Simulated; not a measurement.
# Nb2P2S2, PBE: a self-consistent calculation at fixed positions

Program: an electronic-structure code (development build), plane waves with its own PAW datasets. The cell is strained, with displaced atoms. It was generated, and needn't be a real material.

## Input

Lengths are in Å, energies in eV and positions fractional. Keys for the starting density, mixing and convergence are left out.

```yaml
crystal:
  lattice:
    - [-0.005028, 0.075327, 4.916001]
    - [3.573809, -0.043744, -0.003658]
    - [1.71384, 5.977758, -2.365133]
  atoms:
    - { symbol: Nb, position: [0.598614, 0.782037, 0.235711] }
    - { symbol: Nb, position: [0.348511, 0.076042, 0.746098] }
    - { symbol: P, position: [0.242841, 0.484594, 0.995899] }
    - { symbol: P, position: [0.719978, 0.457693, 0.977465] }
    - { symbol: S, position: [0.18408, 0.749646, 0.407399] }
    - { symbol: S, position: [0.754609, 0.198716, 0.551776] }
kpoints:
  mp_grid: { grid: [4, 5, 3], shift: [0.5, 0.5, 0.5] }
magnetization:
  spin_polarized: false
scf:
  occupations: { method: gaussian, width: 0.0619 }
  lower_state_search: "off"
hamiltonian:
  pseudopotentials: { kind: paw }
  xc: pbe
total_charge: 2
basis:
  ecutwfc: 420
```

## Result

- Free energy: -12447.0841 eV per cell, -2074.5140 eV per atom (its zero depends on the PAW datasets)
- Energy extrapolated to zero smearing: -12447.0837 eV per cell
- Valence electrons: 46
- k-points at the start of the run: 30
- Spin: not polarised

Electrons near each atom are the smooth valence density's integral over a sphere (radii in Å: Nb 1.40, P 1.39, S 1.32). The spheres may overlap, only waves up to 11 Å⁻¹ are summed, and the values aren't ionic charges.

| Atom | Electrons |
|---|---|
| Nb 1 | 11.12 |
| Nb 2 | 11.01 |
| P 3 | 4.60 |
| P 4 | 4.47 |
| S 5 | 5.08 |
| S 6 | 5.12 |

Long-wave Fourier components of the smooth valence density, as its integral over the cell times exp(-iG·r), in electrons:

| h k l | d, Å | Re | Im |
|---|---|---|---|
| 0 0 1 | 6.034 | -0.32 | -0.44 |
| 1 0 0 | 4.601 | -11.9 | -1.92 |
| 1 0 -1 | 4.503 | -11.8 | -1.37 |
| 0 1 0 | 3.449 | 4.87 | 3.40 |
| 0 1 1 | 3.403 | 8.37 | 5.42 |
| 1 0 1 | 3.161 | 5.43 | 0.89 |
| 1 0 -2 | 3.067 | 5.61 | 0.67 |
| 0 0 2 | 3.017 | -6.79 | -0.12 |
| 1 -1 -1 | 2.892 | -7.28 | 3.80 |
| 1 1 0 | 2.888 | -5.26 | -5.48 |
| 0 1 -1 | 2.705 | -13.4 | -3.77 |
| 1 -1 0 | 2.648 | -2.12 | -0.52 |
| 0 1 2 | 2.639 | -9.81 | -5.12 |
| 1 1 -1 | 2.607 | -2.07 | -0.10 |

This state isn't known to be the ground state.
